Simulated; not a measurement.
# Ba2YbHO6, r2SCAN: a self-consistent calculation at fixed positions

Program: an electronic-structure code (development build), plane waves with its own PAW datasets. The cell is a known structure type with other elements put in, then strained and with its atoms displaced. It was generated, and needn't be a real material.

## Input

Lengths are in Å, energies in eV and positions fractional. Keys for the starting density, mixing and convergence are left out.

```yaml
crystal:
  lattice:
    - [0.050767, 4.068529, 3.936432]
    - [4.022785, -0.161621, 4.148819]
    - [4.05144, 4.309571, -0.190275]
  atoms:
    - { symbol: Ba, position: [0.219872, 0.244026, 0.273021] }
    - { symbol: Ba, position: [0.748602, 0.75397, 0.745073] }
    - { symbol: Yb, position: [0.495319, 0.494007, 0.500253] }
    - { symbol: H, position: [0.95299, 0.026901, 0.009151] }
    - { symbol: O, position: [0.76148, 0.228821, 0.278096] }
    - { symbol: O, position: [0.218474, 0.739663, 0.241501] }
    - { symbol: O, position: [0.253646, 0.759124, 0.744802] }
    - { symbol: O, position: [0.75511, 0.266308, 0.729573] }
    - { symbol: O, position: [0.217105, 0.268615, 0.756662] }
    - { symbol: O, position: [0.752725, 0.760355, 0.250022] }
kpoints:
  mp_grid: { grid: [4, 4, 4], shift: [0.5, 0.5, 0.0] }
magnetization:
  spin_polarized: false
scf:
  occupations: { method: fermi_dirac }
  lower_state_search: standard
hamiltonian:
  pseudopotentials: { kind: paw }
  xc: r2scan
basis:
  ecutwfc: 500
```

## Result

- Free energy: -29160.7173 eV per cell, -2916.0717 eV per atom (its zero depends on the PAW datasets)
- Energy extrapolated to zero smearing: -29160.5595 eV per cell
- Valence electrons: 81
- k-points at the start of the run: 32
- Spin: not polarised

Electrons near each atom are the smooth valence density's integral over a sphere (radii in Å: Ba 1.40, Yb 1.40, H 0.66, O 0.95). The spheres may overlap, only waves up to 11 Å⁻¹ are summed, and the values aren't ionic charges.

| Atom | Electrons |
|---|---|
| Ba 1 | 7.38 |
| Ba 2 | 7.37 |
| Yb 3 | 22.77 |
| H 4 | 0.29 |
| O 5 | 5.58 |
| O 6 | 5.46 |
| O 7 | 5.51 |
| O 8 | 5.55 |
| O 9 | 5.52 |
| O 10 | 5.48 |

Long-wave Fourier components of the smooth valence density, as its integral over the cell times exp(-iG·r), in electrons:

| h k l | d, Å | Re | Im |
|---|---|---|---|
| 0 0 1 | 4.941 | -22.0 | 0.13 |
| 0 1 0 | 4.897 | -19.2 | -0.83 |
| 1 1 1 | 4.662 | -17.5 | -0.97 |
| 1 0 0 | 4.585 | -15.3 | -0.07 |
| 1 0 1 | 4.254 | 19.1 | -2.09 |
| 1 1 0 | 4.124 | 19.1 | 0.74 |
| 0 1 1 | 4.011 | 19.1 | 1.02 |
| 0 1 -1 | 3.114 | 15.1 | 3.69 |
| 1 1 2 | 2.947 | 14.8 | -0.15 |
| 1 -1 0 | 2.890 | 13.7 | 2.10 |
| 1 2 1 | 2.885 | 13.6 | 4.40 |
| 1 0 -1 | 2.865 | 13.7 | 0.30 |
| 2 1 1 | 2.829 | 13.9 | -1.20 |
| 1 0 2 | 2.627 | -16.9 | -0.12 |

This state isn't known to be the ground state.
